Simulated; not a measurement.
# SrBi2O6, r2SCAN: a self-consistent calculation at fixed positions

Program: an electronic-structure code (development build), plane waves with its own PAW datasets. The cell is strained, with displaced atoms. It was generated, and needn't be a real material.

## Input

Lengths are in Å, energies in eV and positions fractional. Keys for the starting density, mixing and convergence are left out.

```yaml
crystal:
  lattice:
    - [2.84849, 4.850289, 0.002508]
    - [-2.824038, 4.836172, -0.005006]
    - [0.007242, -0.00139, 5.419233]
  atoms:
    - { symbol: Sr, position: [0.980564, 0.96911, 0.01784] }
    - { symbol: Bi, position: [0.335704, 0.372203, 0.490682] }
    - { symbol: Bi, position: [0.675725, 0.650262, 0.499934] }
    - { symbol: O, position: [0.592289, 0.370972, 0.342433] }
    - { symbol: O, position: [0.000219, 0.625651, 0.240877] }
    - { symbol: O, position: [0.32925, 0.005076, 0.245027] }
    - { symbol: O, position: [8.9e-05, 0.381973, 0.735997] }
    - { symbol: O, position: [0.404981, 0.610638, 0.679389] }
    - { symbol: O, position: [0.590489, 0.991151, 0.696866] }
kpoints:
  mp_grid: { grid: [4, 4, 4], shift: [0.0, 0.0, 0.0] }
magnetization:
  spin_polarized: false
scf:
  occupations: { method: tetrahedron }
  lower_state_search: "off"
hamiltonian:
  pseudopotentials: { kind: paw }
  xc: r2scan
basis:
  ecutwfc: 500
```

## Result

- Free energy: -31780.0850 eV per cell, -3531.1206 eV per atom (its zero depends on the PAW datasets)
- Valence electrons: 76
- k-points at the start of the run: 36
- Spin: not polarised

Electrons near each atom are the smooth valence density's integral over a sphere (radii in Å: Sr 1.40, Bi 1.40, O 0.95). The spheres may overlap, only waves up to 11 Å⁻¹ are summed, and the values aren't ionic charges.

| Atom | Electrons |
|---|---|
| Sr 1 | 8.05 |
| Bi 2 | 14.07 |
| Bi 3 | 13.26 |
| O 4 | 6.15 |
| O 5 | 5.65 |
| O 6 | 5.52 |
| O 7 | 5.56 |
| O 8 | 5.96 |
| O 9 | 5.68 |

Long-wave Fourier components of the smooth valence density, as its integral over the cell times exp(-iG·r), in electrons:

| h k l | d, Å | Re | Im |
|---|---|---|---|
| 0 0 1 | 5.419 | -23.2 | -1.50 |
| 1 0 0 | 4.906 | -9.17 | -0.82 |
| 0 1 0 | 4.884 | -12.1 | 2.23 |
| 1 1 0 | 4.843 | -6.16 | 1.79 |
| 1 0 1 | 3.640 | 17.1 | -3.18 |
| 1 0 -1 | 3.633 | 22.1 | 1.26 |
| 0 1 -1 | 3.633 | 19.2 | 2.56 |
| 0 1 1 | 3.623 | 19.7 | 0.02 |
| 1 1 -1 | 3.612 | 6.15 | 1.95 |
| 1 1 1 | 3.610 | 10.9 | -1.56 |
| 1 -1 0 | 2.836 | 8.99 | -1.40 |
| 2 1 0 | 2.812 | 3.63 | -0.69 |
| 1 2 0 | 2.800 | 6.12 | -2.78 |
| 0 0 2 | 2.710 | -2.06 | -3.52 |

This state isn't known to be the ground state.
